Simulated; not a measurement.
# DyO6ReBa2, PBE: a self-consistent calculation at fixed positions

Program: an electronic-structure code (development build), plane waves with its own PAW datasets. The cell is disordered. It was generated, and needn't be a real material.

## Input

Lengths are in Å, energies in eV and positions fractional. Keys for the starting density, mixing and convergence are left out.

```yaml
crystal:
  lattice:
    - [4.863252, 0.135601, 1.420681]
    - [0.054155, 6.796919, 0.149227]
    - [0.108185, 0.251013, 4.740318]
  atoms:
    - { symbol: Dy, position: [0.233444, 0.066487, 0.962776] }
    - { symbol: O, position: [0.917054, 0.279386, 0.665559] }
    - { symbol: O, position: [0.512789, 0.011131, 0.441579] }
    - { symbol: O, position: [0.824671, 0.111826, 0.3832] }
    - { symbol: O, position: [0.626715, 0.413918, 0.795185] }
    - { symbol: O, position: [0.101268, 0.075423, 0.506188] }
    - { symbol: O, position: [0.271724, 0.770353, 0.348124] }
    - { symbol: Re, position: [0.609175, 0.726203, 0.623752] }
    - { symbol: Ba, position: [0.413461, 0.378365, 0.370776] }
    - { symbol: Ba, position: [0.012522, 0.615069, 0.976917] }
kpoints:
  mp_grid: { grid: [4, 3, 4], shift: [0.5, 0.5, 0.5] }
magnetization:
  spin_polarized: false
scf:
  occupations: { method: fermi_dirac }
  lower_state_search: "off"
hamiltonian:
  pseudopotentials: { kind: paw }
  xc: pbe
basis:
  ecutwfc: 420
```

## Result

- Free energy: -36761.0202 eV per cell, -3676.1020 eV per atom (its zero depends on the PAW datasets)
- Energy extrapolated to zero smearing: -36760.5372 eV per cell
- Valence electrons: 91
- k-points at the start of the run: 24
- Spin: not polarised

Electrons near each atom are the smooth valence density's integral over a sphere (radii in Å: Dy 1.40, O 0.95, Re 1.40, Ba 1.40). The spheres may overlap, only waves up to 11 Å⁻¹ are summed, and the values aren't ionic charges.

| Atom | Electrons |
|---|---|
| Dy 1 | 17.90 |
| O 2 | 5.51 |
| O 3 | 5.54 |
| O 4 | 5.51 |
| O 5 | 5.58 |
| O 6 | 5.53 |
| O 7 | 5.45 |
| Re 8 | 13.43 |
| Ba 9 | 7.59 |
| Ba 10 | 7.52 |

Long-wave Fourier components of the smooth valence density, as its integral over the cell times exp(-iG·r), in electrons:

| h k l | d, Å | Re | Im |
|---|---|---|---|
| 0 1 0 | 6.779 | 12.6 | -3.82 |
| 1 0 0 | 4.829 | -5.07 | -9.45 |
| 0 0 1 | 4.515 | -9.25 | 8.14 |
| 1 1 0 | 3.968 | 1.37 | -23.7 |
| 1 0 1 | 3.943 | 1.92 | -15.6 |
| 1 -1 0 | 3.899 | 7.52 | -6.96 |
| 0 1 1 | 3.877 | -0.04 | -8.89 |
| 0 1 -1 | 3.649 | -0.12 | 1.86 |
| 1 1 1 | 3.522 | 9.52 | -7.10 |
| 0 2 0 | 3.389 | 2.35 | -15.0 |
| 1 -1 1 | 3.305 | 3.30 | -15.3 |
| 1 0 -1 | 2.892 | 14.5 | -12.4 |
| 0 2 1 | 2.800 | 10.7 | -8.65 |
| 1 2 0 | 2.799 | -6.22 | -19.9 |

This state isn't known to be the ground state.
